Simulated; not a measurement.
# Al7N8, PBE: a self-consistent calculation at fixed positions

Program: an electronic-structure code (development build), plane waves with its own PAW datasets. The cell is a crystal's, with a point defect. It was generated, and needn't be a real material.

## Input

Lengths are in Å, energies in eV and positions fractional. Keys for the starting density, mixing and convergence are left out.

```yaml
crystal:
  lattice:
    - [0.0, 4.39818075, 4.39818075]
    - [4.39818075, 0.0, 4.39818075]
    - [4.39818075, 4.39818075, 0.0]
  atoms:
    - { symbol: Al, position: [0.0, 0.0, 0.5] }
    - { symbol: Al, position: [0.0, 0.5, 0.0] }
    - { symbol: Al, position: [0.0, 0.5, 0.5] }
    - { symbol: Al, position: [0.5, 0.0, 0.0] }
    - { symbol: Al, position: [0.5, 0.0, 0.5] }
    - { symbol: Al, position: [0.5, 0.5, 0.0] }
    - { symbol: Al, position: [0.5, 0.5, 0.5] }
    - { symbol: "N", position: [0.125, 0.125, 0.125], spin: 0.25 }
    - { symbol: "N", position: [0.125, 0.125, 0.625], spin: 0.25 }
    - { symbol: "N", position: [0.125, 0.625, 0.125], spin: 0.25 }
    - { symbol: "N", position: [0.125, 0.625, 0.625] }
    - { symbol: "N", position: [0.625, 0.125, 0.125], spin: 0.25 }
    - { symbol: "N", position: [0.625, 0.125, 0.625] }
    - { symbol: "N", position: [0.625, 0.625, 0.125] }
    - { symbol: "N", position: [0.625, 0.625, 0.625] }
kpoints:
  mp_grid: { grid: [4, 4, 4], shift: [0.0, 0.0, 0.0] }
magnetization:
  spin_polarized: true
scf:
  occupations: { method: fermi_dirac, width: 0.033 }
hamiltonian:
  pseudopotentials: { kind: paw }
  xc: pbe
basis:
  ecutwfc: 420
total_charge: -2
```

## Result

- Free energy: -6833.5038 eV per cell, -455.5669 eV per atom (its zero depends on the PAW datasets)
- Energy extrapolated to zero smearing: -6833.4957 eV per cell
- Valence electrons: 63
- k-points at the start of the run: 8
- Spin: collinear
- Total spin moment of the cell: about 1.0 μB

Electrons near each atom are the smooth valence density's integral over a sphere (radii in Å: Al 1.40, N 1.02). The spheres may overlap, only waves up to 11 Å⁻¹ are summed, and the values aren't ionic charges. The spin moments are the program's own, from other spheres that don't overlap.

| Atom | Electrons | Spin moment, μB |
|---|---|---|
| Al 1 | 3.44 | 0.00 |
| Al 2 | 3.44 | 0.00 |
| Al 3 | 3.44 | 0.00 |
| Al 4 | 3.44 | 0.00 |
| Al 5 | 3.44 | 0.00 |
| Al 6 | 3.44 | 0.00 |
| Al 7 | 3.43 | 0.00 |
| N 8 | 5.00 | 0.20 |
| N 9 | 5.00 | 0.20 |
| N 10 | 5.00 | 0.20 |
| N 11 | 5.20 | 0.00 |
| N 12 | 5.00 | 0.20 |
| N 13 | 5.20 | 0.00 |
| N 14 | 5.20 | 0.00 |
| N 15 | 5.20 | 0.00 |

Long-wave Fourier components of the smooth valence density, as its integral over the cell times exp(-iG·r), in electrons:

| h k l | d, Å | Re | Im |
|---|---|---|---|
| 0 0 1 | 5.079 | -1.43 | -0.16 |
| 0 1 0 | 5.079 | -1.43 | -0.16 |
| 1 0 0 | 5.079 | -1.43 | -0.16 |
| 1 1 1 | 5.079 | -1.43 | 0.16 |
| 0 1 1 | 4.398 | -1.28 | 0.00 |
| 1 0 1 | 4.398 | -1.28 | 0.00 |
| 1 1 0 | 4.398 | -1.28 | 0.00 |
| 0 1 -1 | 3.110 | -0.49 | 0.00 |
| 1 0 -1 | 3.110 | -0.49 | 0.00 |
| 1 1 2 | 3.110 | -0.49 | 0.00 |
| 1 -1 0 | 3.110 | -0.49 | 0.00 |
| 1 2 1 | 3.110 | -0.49 | 0.00 |
| 2 1 1 | 3.110 | -0.49 | 0.00 |
| 0 1 2 | 2.652 | -0.17 | 0.09 |

This state isn't known to be the ground state.
